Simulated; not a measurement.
# Hg10Pd4, r2SCAN: a self-consistent calculation at fixed positions

Program: an electronic-structure code (development build), plane waves with its own PAW datasets. The cell matches entry 1523591 of the Crystallography Open Database, at 1.036 times its volume per atom.

## Input

Lengths are in Å, energies in eV and positions fractional. Keys for the starting density, mixing and convergence are left out.

```yaml
crystal:
  lattice:
    - [9.57671, 0.0, 0.0]
    - [0.0, 9.57671, 0.0]
    - [0.0, 0.0, 3.067421]
  atoms:
    - { symbol: Hg, position: [0.04, 0.22, 0.0] }
    - { symbol: Hg, position: [0.78, 0.04, 0.0] }
    - { symbol: Hg, position: [0.96, 0.78, 0.0] }
    - { symbol: Hg, position: [0.22, 0.96, 0.0] }
    - { symbol: Hg, position: [0.54, 0.28, 0.0] }
    - { symbol: Hg, position: [0.28, 0.46, 0.0] }
    - { symbol: Hg, position: [0.46, 0.72, 0.0] }
    - { symbol: Hg, position: [0.72, 0.54, 0.0] }
    - { symbol: Pd, position: [0.21, 0.71, 0.5] }
    - { symbol: Pd, position: [0.29, 0.21, 0.5] }
    - { symbol: Pd, position: [0.79, 0.29, 0.5] }
    - { symbol: Pd, position: [0.71, 0.79, 0.5] }
    - { symbol: Hg, position: [0.0, 0.5, 0.0] }
    - { symbol: Hg, position: [0.5, 0.0, 0.0] }
kpoints:
  mp_grid: { grid: [2, 2, 6], shift: [0.5, 0.5, 0.5] }
magnetization:
  spin_polarized: false
scf:
  occupations: { method: fermi_dirac }
  lower_state_search: "off"
hamiltonian:
  pseudopotentials: { kind: paw }
  xc: r2scan
basis:
  ecutwfc: 500
```

## Result

- Free energy: -166221.7365 eV per cell, -11872.9812 eV per atom (its zero depends on the PAW datasets)
- Energy extrapolated to zero smearing: -166221.6223 eV per cell
- Valence electrons: 272
- k-points at the start of the run: 3
- Spin: not polarised

Electrons near each atom are the smooth valence density's integral over a sphere (radii in Å: Hg 1.40, Pd 1.40). The spheres may overlap, only waves up to 11 Å⁻¹ are summed, and the values aren't ionic charges.

| Atom | Electrons |
|---|---|
| Hg 1 | 18.67 |
| Hg 2 | 18.67 |
| Hg 3 | 18.67 |
| Hg 4 | 18.67 |
| Hg 5 | 18.67 |
| Hg 6 | 18.67 |
| Hg 7 | 18.67 |
| Hg 8 | 18.67 |
| Pd 9 | 17.23 |
| Pd 10 | 17.23 |
| Pd 11 | 17.23 |
| Pd 12 | 17.23 |
| Hg 13 | 18.74 |
| Hg 14 | 18.74 |

Long-wave Fourier components of the smooth valence density, as its integral over the cell times exp(-iG·r), in electrons:

| h k l | d, Å | Re | Im |
|---|---|---|---|
| 1 1 0 | 6.772 | -13.9 | 0.00 |
| 1 -1 0 | 6.772 | -13.9 | 0.00 |
| 0 2 0 | 4.788 | -23.6 | 0.00 |
| 2 0 0 | 4.788 | -23.6 | 0.00 |
| 1 2 0 | 4.283 | -3.05 | 0.00 |
| 1 -2 0 | 4.283 | 3.05 | 0.00 |
| 2 1 0 | 4.283 | 3.05 | 0.00 |
| 2 -1 0 | 4.283 | -3.05 | 0.00 |
| 2 2 0 | 3.386 | -22.7 | 0.00 |
| 2 -2 0 | 3.386 | -22.7 | 0.00 |
| 0 0 1 | 3.067 | 79.7 | 0.00 |
| 1 3 0 | 3.028 | -36.5 | 0.00 |
| 1 -3 0 | 3.028 | -36.5 | 0.00 |
| 3 1 0 | 3.028 | -36.5 | 0.00 |

This state isn't known to be the ground state.
